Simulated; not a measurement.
# Cd3Au4S8Cs4, a composed functional: a self-consistent calculation at fixed positions

Program: an electronic-structure code (development build), plane waves with its own PAW datasets. The cell is a crystal's, with a point defect. It was generated, and needn't be a real material.

## Input

Lengths are in Å, energies in eV and positions fractional. Keys for the starting density, mixing and convergence are left out.

```yaml
crystal:
  lattice:
    - [6.519681, -0.185326, 0.120507]
    - [3.347165, -7.099373, -5.825802]
    - [-3.568176, 7.045262, -5.88332]
  atoms:
    - { symbol: Cd, position: [0.769495, 0.71611, 0.745084] }
    - { symbol: Cd, position: [0.226692, 0.265437, 0.253502] }
    - { symbol: Cd, position: [0.222045, 0.728403, 0.728544] }
    - { symbol: Au, position: [0.509359, 0.999958, 0.9888] }
    - { symbol: Au, position: [0.50863, 0.496548, 0.496583] }
    - { symbol: Au, position: [0.00771, 0.008406, 0.010253] }
    - { symbol: Au, position: [0.993832, 0.467537, 0.487929] }
    - { symbol: S, position: [0.626756, 0.248362, 0.460913] }
    - { symbol: S, position: [0.624265, 0.759267, 0.98921] }
    - { symbol: S, position: [0.887596, 0.468681, 0.243573] }
    - { symbol: S, position: [0.862346, 0.963576, 0.750014] }
    - { symbol: S, position: [0.376979, 0.235234, 0.999169] }
    - { symbol: S, position: [0.430653, 0.760142, 0.548546] }
    - { symbol: S, position: [0.093157, 0.023581, 0.248524] }
    - { symbol: S, position: [0.07583, 0.559548, 0.752291] }
    - { symbol: Cs, position: [0.240582, 0.64518, 0.137767] }
    - { symbol: Cs, position: [0.27654, 0.113157, 0.635038] }
    - { symbol: Cs, position: [0.773344, 0.853227, 0.366512] }
    - { symbol: Cs, position: [0.792573, 0.36077, 0.887783] }
kpoints:
  mp_grid: { grid: [3, 2, 2], shift: [0.0, 0.5, 0.0] }
magnetization:
  spin_polarized: false
scf:
  occupations: { method: fermi_dirac }
  lower_state_search: "off"
hamiltonian:
  pseudopotentials: { kind: paw }
  xc:
    exchange: { pbe: { weight: 1.0, kappa: 1.15, mu: 0.1676 } }
    correlation: pbe
total_charge: -1
basis:
  ecutwfc: 420
```

## Result

- Free energy: -106564.8914 eV per cell, -5608.6785 eV per atom (its zero depends on the PAW datasets)
- Energy extrapolated to zero smearing: -106564.7620 eV per cell
- Valence electrons: 221
- k-points at the start of the run: 6
- Spin: not polarised

Electrons near each atom are the smooth valence density's integral over a sphere (radii in Å: Cd 1.40, Au 1.40, S 1.32, Cs 1.40). The spheres may overlap, only waves up to 11 Å⁻¹ are summed, and the values aren't ionic charges.

| Atom | Electrons |
|---|---|
| Cd 1 | 19.31 |
| Cd 2 | 18.73 |
| Cd 3 | 18.80 |
| Au 4 | 18.19 |
| Au 5 | 17.99 |
| Au 6 | 18.08 |
| Au 7 | 17.98 |
| S 8 | 5.38 |
| S 9 | 5.46 |
| S 10 | 5.50 |
| S 11 | 5.40 |
| S 12 | 5.49 |
| S 13 | 5.47 |
| S 14 | 5.46 |
| S 15 | 5.89 |
| Cs 16 | 6.71 |
| Cs 17 | 6.72 |
| Cs 18 | 6.71 |
| Cs 19 | 6.72 |

Long-wave Fourier components of the smooth valence density, as its integral over the cell times exp(-iG·r), in electrons:

| h k l | d, Å | Re | Im |
|---|---|---|---|
| 0 1 0 | 9.011 | -5.57 | 16.0 |
| 0 0 1 | 8.916 | -2.13 | 16.9 |
| 0 1 -1 | 6.971 | 104 | 0.48 |
| 1 1 -1 | 6.031 | 2.45 | -9.26 |
| 0 1 1 | 5.851 | 8.79 | -1.93 |
| 1 0 -1 | 5.781 | 18.9 | 2.24 |
| 1 0 0 | 5.773 | 10.2 | -12.3 |
| 1 1 0 | 5.599 | -21.2 | -3.11 |
| 1 1 -2 | 4.553 | 18.4 | 0.06 |
| 0 2 0 | 4.506 | 7.48 | -3.46 |
| 1 2 -1 | 4.485 | -16.7 | 0.04 |
| 0 0 2 | 4.458 | 8.91 | -1.65 |
| 1 -1 0 | 4.354 | 13.0 | -1.31 |
| 0 2 -1 | 4.335 | -13.2 | 7.79 |

This state isn't known to be the ground state.
